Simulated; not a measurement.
# BaMnO3, revPBE0: a self-consistent calculation at fixed positions

Program: an electronic-structure code (development build), plane waves with its own PAW datasets. The cell is a known structure type with other elements put in, at an estimated volume. It was generated, and needn't be a real material.

## Input

Lengths are in Å, energies in eV and positions fractional. Keys for the starting density, mixing and convergence are left out.

```yaml
crystal:
  lattice:
    - [3.94856985, 0.0, 0.0]
    - [0.01102625, 3.94855001, 0.0]
    - [0.01102625, 0.0109965, 3.9485401]
  atoms:
    - { symbol: Ba, position: [0.0, 0.0, 0.0] }
    - { symbol: Mn, position: [0.488, 0.488, 0.488], spin: 4.5 }
    - { symbol: O, position: [0.5116, 0.5116, 0.0195] }
    - { symbol: O, position: [0.0195, 0.5116, 0.5116] }
    - { symbol: O, position: [0.5116, 0.0195, 0.5116] }
kpoints:
  mp_grid: { grid: [5, 5, 5], shift: [0, 0, 0] }
magnetization:
  spin_polarized: true
scf:
  occupations: { method: fermi_dirac }
hamiltonian:
  pseudopotentials: { kind: paw }
  xc: revpbe0
basis:
  ecutwfc: 420
```

## Result

- Free energy: -11566.8976 eV per cell, -2313.3795 eV per atom (its zero depends on the PAW datasets)
- Energy extrapolated to zero smearing: -11566.8976 eV per cell
- Valence electrons: 43
- k-points at the start of the run: 19
- Spin: collinear
- Total spin moment of the cell: about 3.0 μB

Electrons near each atom are the smooth valence density's integral over a sphere (radii in Å: Ba 1.40, Mn 1.40, O 0.95). The spheres may overlap, only waves up to 11 Å⁻¹ are summed, and the values aren't ionic charges. The spin moments are the program's own, from other spheres that don't overlap.

| Atom | Electrons | Spin moment, μB |
|---|---|---|
| Ba 1 | 7.45 | 0.01 |
| Mn 2 | 15.26 | 2.67 |
| O 3 | 5.72 | -0.02 |
| O 4 | 5.72 | -0.02 |
| O 5 | 5.72 | -0.02 |

Long-wave Fourier components of the smooth valence density, as the integral over the cell of the density times exp(-iG·r), in electrons:

| h k l | d, Å | Re | Im |
|---|---|---|---|
| 0 0 1 | 3.949 | -11.5 | -0.78 |
| 0 1 0 | 3.949 | -11.5 | -0.78 |
| 1 0 0 | 3.949 | -11.5 | -0.78 |
| 0 1 1 | 2.796 | 8.36 | 2.57 |
| 1 0 1 | 2.796 | 8.36 | 2.57 |
| 1 1 0 | 2.796 | 8.36 | 2.57 |
| 0 1 -1 | 2.788 | 8.31 | 0.00 |
| 1 -1 0 | 2.788 | 8.31 | 0.00 |
| 1 0 -1 | 2.788 | 8.31 | 0.00 |
| 1 1 1 | 2.286 | 3.92 | -4.83 |
| 1 1 -1 | 2.278 | 4.05 | -1.62 |
| 1 -1 1 | 2.278 | 4.05 | -1.62 |
| 1 -1 -1 | 2.278 | 4.05 | 1.62 |
| 0 0 2 | 1.974 | 16.8 | -0.50 |

This state isn't known to be the ground state.
